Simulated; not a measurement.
# Ni2F4, r2SCAN: a self-consistent calculation at fixed positions

Program: an electronic-structure code (development build), plane waves with its own PAW datasets. The cell is a known structure type with other elements put in, then strained and with its atoms displaced. It was generated, and needn't be a real material.

## Input

Lengths are in Å, energies in eV and positions fractional. Keys for the starting density, mixing and convergence are left out.

```yaml
crystal:
  lattice:
    - [3.253842, -0.014281, -0.112658]
    - [-0.019719, 4.484779, 0.005742]
    - [0.373273, 0.003445, 4.065372]
  atoms:
    - { symbol: Ni, position: [0.972811, 0.02745, 0.946649] }
    - { symbol: Ni, position: [0.559705, 0.515708, 0.524766] }
    - { symbol: F, position: [0.980803, 0.311416, 0.35303] }
    - { symbol: F, position: [0.503306, 0.79985, 0.211886] }
    - { symbol: F, position: [0.110868, 0.748826, 0.671785] }
    - { symbol: F, position: [0.476251, 0.224193, 0.824073] }
kpoints:
  mp_grid: { grid: [6, 4, 5], shift: [0.5, 0.5, 0.5] }
magnetization:
  spin_polarized: true
scf:
  occupations: { method: cold, width: 0.1778 }
hamiltonian:
  pseudopotentials: { kind: paw }
  xc: r2scan
total_charge: 1
basis:
  ecutwfc: 500
```

## Result

- Free energy: -14937.4148 eV per cell, -2489.5691 eV per atom (its zero depends on the PAW datasets)
- Energy extrapolated to zero smearing: -14937.4205 eV per cell
- Valence electrons: 63
- k-points at the start of the run: 60
- Spin: collinear
- Total spin moment of the cell: about 3.1 μB

Electrons near each atom are the smooth valence density's integral over a sphere (radii in Å: Ni 1.38, F 0.96). The spheres may overlap, only waves up to 11 Å⁻¹ are summed, and the values aren't ionic charges. The spin moments are the program's own, from other spheres that don't overlap.

| Atom | Electrons | Spin moment, μB |
|---|---|---|
| Ni 1 | 17.87 | 1.55 |
| Ni 2 | 18.34 | 1.08 |
| F 3 | 6.74 | 0.05 |
| F 4 | 6.70 | 0.02 |
| F 5 | 6.80 | 0.05 |
| F 6 | 6.79 | 0.05 |

Long-wave Fourier components of the smooth valence density, as its integral over the cell times exp(-iG·r), in electrons:

| h k l | d, Å | Re | Im |
|---|---|---|---|
| 0 1 0 | 4.485 | 0.42 | -0.85 |
| 0 0 1 | 4.076 | -3.00 | 7.18 |
| 1 0 0 | 3.250 | -0.47 | 3.73 |
| 0 1 1 | 3.020 | 29.1 | -1.09 |
| 0 1 -1 | 3.013 | 25.9 | -7.18 |
| 1 -1 0 | 2.643 | 16.6 | 1.17 |
| 1 1 0 | 2.621 | 22.3 | -6.60 |
| 1 0 1 | 2.615 | 17.5 | 0.47 |
| 1 0 -1 | 2.474 | 11.8 | -3.68 |
| 1 -1 1 | 2.265 | 15.3 | 10.7 |
| 1 1 1 | 2.253 | -14.4 | 16.0 |
| 0 2 0 | 2.242 | 6.38 | -1.87 |
| 1 -1 -1 | 2.173 | -11.4 | -0.61 |
| 1 1 -1 | 2.159 | 12.3 | -1.88 |

This state isn't known to be the ground state.
